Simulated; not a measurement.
# AgF3Co, r2SCANh: a self-consistent calculation at fixed positions

Program: an electronic-structure code (development build), plane waves with its own PAW datasets. The cell is a known structure type with other elements put in, then strained and with its atoms displaced. It was generated, and needn't be a real material.

## Input

Lengths are in Å, energies in eV and positions fractional. Keys for the starting density, mixing and convergence are left out.

```yaml
crystal:
  lattice:
    - [3.717233, -0.000832, -0.001818]
    - [-0.000832, 3.715246, -0.001577]
    - [-0.001818, -0.001577, 3.721878]
  atoms:
    - { symbol: Ag, position: [0.988667, 0.011271, 0.110329] }
    - { symbol: F, position: [0.046865, 0.560502, 0.494849] }
    - { symbol: F, position: [0.5427, 0.02756, 0.447109] }
    - { symbol: F, position: [0.528947, 0.524024, 0.016925] }
    - { symbol: Co, position: [0.450007, 0.497329, 0.482567], spin: 3.0 }
kpoints:
  mp_grid: { grid: [3, 3, 3], shift: [0, 0, 0] }
magnetization:
  spin_polarized: true
scf:
  occupations: { method: fermi_dirac }
hamiltonian:
  pseudopotentials: { kind: paw }
  xc: r2scanh
basis:
  ecutwfc: 500
```

## Result

The hybrid ran on the mesh above. Its free energy and density were then corrected to a 5×5×5 mesh, by adding the change that an r2SCAN run showed between the two meshes.

- Free energy: -15159.5606 eV per cell, -3031.9121 eV per atom (its zero depends on the PAW datasets)
- Valence electrons: 57
- k-points at the start of the run: 14
- Spin: collinear
- Total spin moment of the cell: about 3.0 μB

Electrons near each atom are the smooth valence density's integral over a sphere (radii in Å: Ag 1.40, F 0.96, Co 1.39). The spheres may overlap, only waves up to 11 Å⁻¹ are summed, and the values aren't ionic charges. The spin moments are the program's own, from other spheres that don't overlap.

| Atom | Electrons | Spin moment, μB |
|---|---|---|
| Ag 1 | 18.03 | 0.01 |
| F 2 | 7.10 | 0.11 |
| F 3 | 6.90 | 0.08 |
| F 4 | 6.87 | 0.09 |
| Co 5 | 19.30 | 2.19 |

Long-wave Fourier components of the smooth valence density, as the integral over the cell of the density times exp(-iG·r), in electrons:

| h k l | d, Å | Re | Im |
|---|---|---|---|
| 0 0 1 | 3.722 | -8.16 | -13.5 |
| 1 0 0 | 3.717 | -4.61 | -2.27 |
| 0 1 0 | 3.715 | -4.86 | 0.84 |
| 1 0 -1 | 2.631 | 14.1 | 9.53 |
| 0 1 -1 | 2.631 | 16.0 | 6.29 |
| 1 0 1 | 2.629 | 15.3 | 1.22 |
| 1 -1 0 | 2.628 | 17.5 | 4.95 |
| 0 1 1 | 2.628 | 14.7 | -7.72 |
| 1 1 0 | 2.627 | 18.7 | 7.50 |
| 1 1 -1 | 2.148 | 7.89 | -3.10 |
| 1 -1 -1 | 2.147 | 8.78 | 3.80 |
| 1 -1 1 | 2.147 | 11.4 | -8.07 |
| 1 1 1 | 2.145 | 9.59 | -15.3 |
| 0 0 2 | 1.861 | 20.5 | -3.85 |

This state isn't known to be the ground state. The atoms' spin moments are those before the correction to the finer mesh. A hybrid can settle in a wrong state on a partly filled d or f shell, so these values are doubtful.
